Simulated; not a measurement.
# Yb4In2Ge4, PBE: a self-consistent calculation at fixed positions

Program: an electronic-structure code (development build), plane waves with its own PAW datasets. The cell matches entry 4000654 of the Crystallography Open Database, at 1.035 times its volume per atom.

## Input

Lengths are in Å, energies in eV and positions fractional. Keys for the starting density, mixing and convergence are left out.

```yaml
crystal:
  lattice:
    - [7.281341, 0.0, 0.0]
    - [0.0, 7.281341, 0.0]
    - [0.0, 0.0, 4.352115]
  atoms:
    - { symbol: Yb, position: [0.17477, 0.67477, 0.5] }
    - { symbol: Yb, position: [0.32523, 0.17477, 0.5] }
    - { symbol: Yb, position: [0.82523, 0.32523, 0.5] }
    - { symbol: Yb, position: [0.67477, 0.82523, 0.5] }
    - { symbol: In, position: [0.0, 0.0, 0.0] }
    - { symbol: In, position: [0.5, 0.5, 0.0] }
    - { symbol: Ge, position: [0.377, 0.877, 0.0] }
    - { symbol: Ge, position: [0.123, 0.377, 0.0] }
    - { symbol: Ge, position: [0.623, 0.123, 0.0] }
    - { symbol: Ge, position: [0.877, 0.623, 0.0] }
kpoints:
  mp_grid: { grid: [3, 3, 4], shift: [0.5, 0.5, 0.5] }
magnetization:
  spin_polarized: false
scf:
  occupations: { method: cold, width: 0.0109 }
  lower_state_search: "off"
hamiltonian:
  pseudopotentials: { kind: paw }
  xc: pbe
basis:
  ecutwfc: 420
```

## Result

- Free energy: -83561.7064 eV per cell, -8356.1706 eV per atom (its zero depends on the PAW datasets)
- Energy extrapolated to zero smearing: -83561.7062 eV per cell
- Valence electrons: 178
- k-points at the start of the run: 6
- Spin: not polarised

Electrons near each atom are the smooth valence density's integral over a sphere (radii in Å: Yb 1.40, In 1.40, Ge 1.40). The spheres may overlap, only waves up to 11 Å⁻¹ are summed, and the values aren't ionic charges.

| Atom | Electrons |
|---|---|
| Yb 1 | 22.06 |
| Yb 2 | 22.06 |
| Yb 3 | 22.06 |
| Yb 4 | 22.06 |
| In 5 | 11.40 |
| In 6 | 11.40 |
| Ge 7 | 13.04 |
| Ge 8 | 13.04 |
| Ge 9 | 13.04 |
| Ge 10 | 13.04 |

Long-wave Fourier components of the smooth valence density, as its integral over the cell times exp(-iG·r), in electrons:

| h k l | d, Å | Re | Im |
|---|---|---|---|
| 1 1 0 | 5.149 | -20.9 | 0.00 |
| 1 -1 0 | 5.149 | -20.9 | 0.00 |
| 0 0 1 | 4.352 | -12.8 | 0.00 |
| 0 2 0 | 3.641 | -23.9 | 0.00 |
| 2 0 0 | 3.641 | -23.9 | 0.00 |
| 1 1 1 | 3.324 | 9.85 | 0.00 |
| 1 1 -1 | 3.324 | 9.85 | 0.00 |
| 1 -1 1 | 3.324 | 9.85 | 0.00 |
| 1 -1 -1 | 3.324 | 9.85 | 0.00 |
| 1 2 0 | 3.256 | -21.1 | 0.00 |
| 1 -2 0 | 3.256 | 21.1 | 0.00 |
| 2 1 0 | 3.256 | 21.1 | 0.00 |
| 2 -1 0 | 3.256 | -21.1 | 0.00 |
| 0 2 1 | 2.792 | 51.8 | 0.00 |

This state isn't known to be the ground state.
